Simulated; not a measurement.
# Tb2In4P4, r2SCAN: a self-consistent calculation at fixed positions

Program: an electronic-structure code (development build), plane waves with its own PAW datasets. The cell is a known structure type with other elements put in, at an estimated volume. It was generated, and needn't be a real material.

## Input

Lengths are in Å, energies in eV and positions fractional. Keys for the starting density, mixing and convergence are left out.

```yaml
crystal:
  lattice:
    - [3.992222, 0.0, 0.0]
    - [-1.996111, 3.45737, 0.0]
    - [0.0, 0.0, 17.204227]
  atoms:
    - { symbol: Tb, position: [0.0, 0.0, 0.0] }
    - { symbol: Tb, position: [0.0, 0.0, 0.5] }
    - { symbol: In, position: [0.6667, 0.3333, 0.17155] }
    - { symbol: In, position: [0.3334, 0.6667, 0.67155] }
    - { symbol: In, position: [0.6667, 0.3333, 0.32845] }
    - { symbol: In, position: [0.3333, 0.6666, 0.82845] }
    - { symbol: P, position: [0.3333, 0.6667, 0.10706] }
    - { symbol: P, position: [0.6666, 0.3333, 0.60706] }
    - { symbol: P, position: [0.3333, 0.6667, 0.39294] }
    - { symbol: P, position: [0.6667, 0.3334, 0.89294] }
kpoints:
  mp_grid: { grid: [5, 5, 1], shift: [0.0, 0.0, 0.0] }
magnetization:
  spin_polarized: false
scf:
  occupations: { method: cold, width: 0.0268 }
hamiltonian:
  pseudopotentials: { kind: paw }
  xc: r2scan
basis:
  ecutwfc: 500
```

## Result

- Free energy: -45393.6640 eV per cell, -4539.3664 eV per atom (its zero depends on the PAW datasets)
- Energy extrapolated to zero smearing: -45393.6614 eV per cell
- Valence electrons: 110
- k-points at the start of the run: 13 (the crystal's symmetry wasn't imposed)
- Spin: not polarised

Electrons near each atom are the smooth valence density's integral over a sphere (radii in Å: Tb 1.40, In 1.40, P 1.39). The spheres may overlap, only waves up to 11 Å⁻¹ are summed, and the values aren't ionic charges.

| Atom | Electrons |
|---|---|
| Tb 1 | 16.82 |
| Tb 2 | 16.82 |
| In 3 | 11.58 |
| In 4 | 11.58 |
| In 5 | 11.58 |
| In 6 | 11.58 |
| P 7 | 4.69 |
| P 8 | 4.69 |
| P 9 | 4.69 |
| P 10 | 4.69 |

Long-wave Fourier components of the smooth valence density, as its integral over the cell times exp(-iG·r), in electrons:

| h k l | d, Å | Re | Im |
|---|---|---|---|
| 0 0 2 | 8.602 | 12.7 | 0.00 |
| 0 0 4 | 4.301 | 2.70 | 0.00 |
| 0 1 0 | 3.457 | 3.81 | 0.00 |
| 1 0 0 | 3.457 | 3.79 | 0.00 |
| 1 -1 0 | 3.457 | 3.79 | 0.00 |
| 0 1 1 | 3.390 | -20.4 | -0.01 |
| 0 1 -1 | 3.390 | 20.4 | 0.00 |
| 1 0 1 | 3.390 | 20.4 | -0.01 |
| 1 0 -1 | 3.390 | -20.4 | 0.00 |
| 1 -1 1 | 3.390 | -20.4 | 0.01 |
| 1 -1 -1 | 3.390 | 20.4 | -0.01 |
| 0 1 2 | 3.208 | 32.4 | 0.00 |
| 0 1 -2 | 3.208 | 32.4 | 0.01 |
| 1 0 2 | 3.208 | 32.4 | 0.00 |

This state isn't known to be the ground state.
